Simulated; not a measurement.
# CuO6, r2SCAN: a self-consistent calculation at fixed positions

Program: an electronic-structure code (development build), plane waves with its own PAW datasets. The system is an isolated atom, molecule or cluster in a periodic box.

## Input

Lengths are in Å, energies in eV and positions fractional. Keys for the starting density, mixing and convergence are left out.

```yaml
crystal:
  lattice:
    - [11.731546, 0.0, 0.0]
    - [0.0, 12.038974, 0.0]
    - [0.0, 0.0, 11.493335]
  atoms:
    - { symbol: Cu, position: [0.501796081, 0.496144617, 0.498649286] }
    - { symbol: O, position: [0.501293743, 0.367894407, 0.432591046] }
    - { symbol: O, position: [0.37753516, 0.532853667, 0.416709211] }
    - { symbol: O, position: [0.496255211, 0.632105593, 0.566929555] }
    - { symbol: O, position: [0.62246484, 0.462782625, 0.57970668] }
    - { symbol: O, position: [0.58498881, 0.549321508, 0.385359962] }
    - { symbol: O, position: [0.414100739, 0.446940114, 0.614640038] }
kpoints:
  mp_grid: { grid: [1, 1, 1], shift: [0.0, 0.0, 0.0] }
magnetization:
  spin_polarized: false
scf:
  occupations: { method: gaussian, width: 0.0979 }
  lower_state_search: "off"
hamiltonian:
  pseudopotentials: { kind: paw }
  xc: r2scan
basis:
  ecutwfc: 500
```

## Result

- Free energy: -10012.2065 eV per cell, -1430.3152 eV per atom (its zero depends on the PAW datasets)
- Energy extrapolated to zero smearing: -10012.1556 eV per cell
- Valence electrons: 55
- k-points at the start of the run: 1
- Spin: not polarised

Electrons near each atom are the smooth valence density's integral over a sphere (radii in Å: Cu 1.40, O 0.95). The spheres may overlap, only waves up to 11 Å⁻¹ are summed, and the values aren't ionic charges.

| Atom | Electrons |
|---|---|
| Cu 1 | 21.58 |
| O 2 | 5.30 |
| O 3 | 5.25 |
| O 4 | 5.23 |
| O 5 | 5.29 |
| O 6 | 5.28 |
| O 7 | 5.25 |

Long-wave Fourier components of the smooth valence density, as its integral over the cell times exp(-iG·r), in electrons:

| h k l | d, Å | Re | Im |
|---|---|---|---|
| 0 1 0 | 12.039 | -49.0 | -0.73 |
| 1 0 0 | 11.732 | -48.7 | 0.09 |
| 0 0 1 | 11.493 | -48.2 | -0.29 |
| 1 1 0 | 8.402 | 43.2 | 0.54 |
| 1 -1 0 | 8.402 | 43.1 | -0.77 |
| 0 1 1 | 8.313 | 43.1 | 0.99 |
| 0 1 -1 | 8.313 | 42.8 | 0.35 |
| 1 0 1 | 8.210 | 43.0 | 0.12 |
| 1 0 -1 | 8.210 | 43.0 | -0.41 |
| 1 1 1 | 6.783 | -37.8 | -0.71 |
| 1 1 -1 | 6.783 | -39.1 | -0.17 |
| 1 -1 1 | 6.783 | -38.4 | 0.47 |
| 1 -1 -1 | 6.783 | -37.5 | 1.06 |
| 0 2 0 | 6.019 | 35.0 | 1.32 |

This state isn't known to be the ground state.
